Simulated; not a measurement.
# HoC4O4, PBE: a self-consistent calculation at fixed positions

Program: an electronic-structure code (development build), plane waves with its own PAW datasets. The system is an isolated atom, molecule or cluster in a periodic box.

## Input

Lengths are in Å, energies in eV and positions fractional. Keys for the starting density, mixing and convergence are left out.

```yaml
crystal:
  lattice:
    - [15.430413, 0.0, 0.0]
    - [0.0, 15.430413, 0.0]
    - [0.0, 0.0, 15.430413]
  atoms:
    - { symbol: Ho, position: [0.5, 0.5, 0.5], spin: 4 }
    - { symbol: C, position: [0.675848055, 0.5, 0.5] }
    - { symbol: O, position: [0.750376197, 0.5, 0.5] }
    - { symbol: C, position: [0.5, 0.675848055, 0.5] }
    - { symbol: O, position: [0.5, 0.750376197, 0.5] }
    - { symbol: C, position: [0.324151945, 0.5, 0.5] }
    - { symbol: O, position: [0.249623803, 0.5, 0.5] }
    - { symbol: C, position: [0.5, 0.324151945, 0.5] }
    - { symbol: O, position: [0.5, 0.249623803, 0.5] }
kpoints:
  mp_grid: { grid: [1, 1, 1], shift: [0.0, 0.0, 0.0] }
magnetization:
  spin_polarized: true
scf:
  occupations: { method: fermi_dirac, width: 0.098 }
hamiltonian:
  pseudopotentials: { kind: paw }
  xc: pbe
basis:
  ecutwfc: 420
```

## Result

- Free energy: -14585.6107 eV per cell, -1620.6234 eV per atom (its zero depends on the PAW datasets)
- Energy extrapolated to zero smearing: -14585.4792 eV per cell
- Valence electrons: 61
- k-points at the start of the run: 1 (the crystal's symmetry wasn't imposed)
- Spin: collinear
- Total spin moment of the cell: about 3.4 μB

Electrons near each atom are the smooth valence density's integral over a sphere (radii in Å: Ho 1.40, C 1.06, O 0.95). The spheres may overlap, only waves up to 11 Å⁻¹ are summed, and the values aren't ionic charges. The spin moments are the program's own, from other spheres that don't overlap.

| Atom | Electrons | Spin moment, μB |
|---|---|---|
| Ho 1 | 18.85 | 3.23 |
| C 2 | 4.71 | 0.00 |
| O 3 | 5.96 | 0.01 |
| C 4 | 4.71 | 0.00 |
| O 5 | 5.96 | 0.01 |
| C 6 | 4.71 | 0.00 |
| O 7 | 5.96 | 0.01 |
| C 8 | 4.71 | 0.00 |
| O 9 | 5.96 | 0.01 |

Long-wave Fourier components of the smooth valence density, as its integral over the cell times exp(-iG·r), in electrons:

| h k l | d, Å | Re | Im |
|---|---|---|---|
| 0 0 1 | 15.430 | -60.0 | 0.00 |
| 0 1 0 | 15.430 | -43.5 | 0.00 |
| 1 0 0 | 15.430 | -43.5 | 0.00 |
| 0 1 1 | 10.911 | 42.7 | 0.00 |
| 0 1 -1 | 10.911 | 42.7 | 0.00 |
| 1 0 1 | 10.911 | 42.7 | 0.00 |
| 1 0 -1 | 10.911 | 42.7 | 0.00 |
| 1 1 0 | 10.911 | 26.5 | 0.00 |
| 1 -1 0 | 10.911 | 26.5 | 0.00 |
| 1 1 1 | 8.909 | -26.1 | 0.00 |
| 1 1 -1 | 8.909 | -26.1 | 0.00 |
| 1 -1 1 | 8.909 | -26.1 | 0.00 |
| 1 -1 -1 | 8.909 | -26.1 | 0.00 |
| 0 0 2 | 7.715 | 57.0 | 0.00 |

This state isn't known to be the ground state.
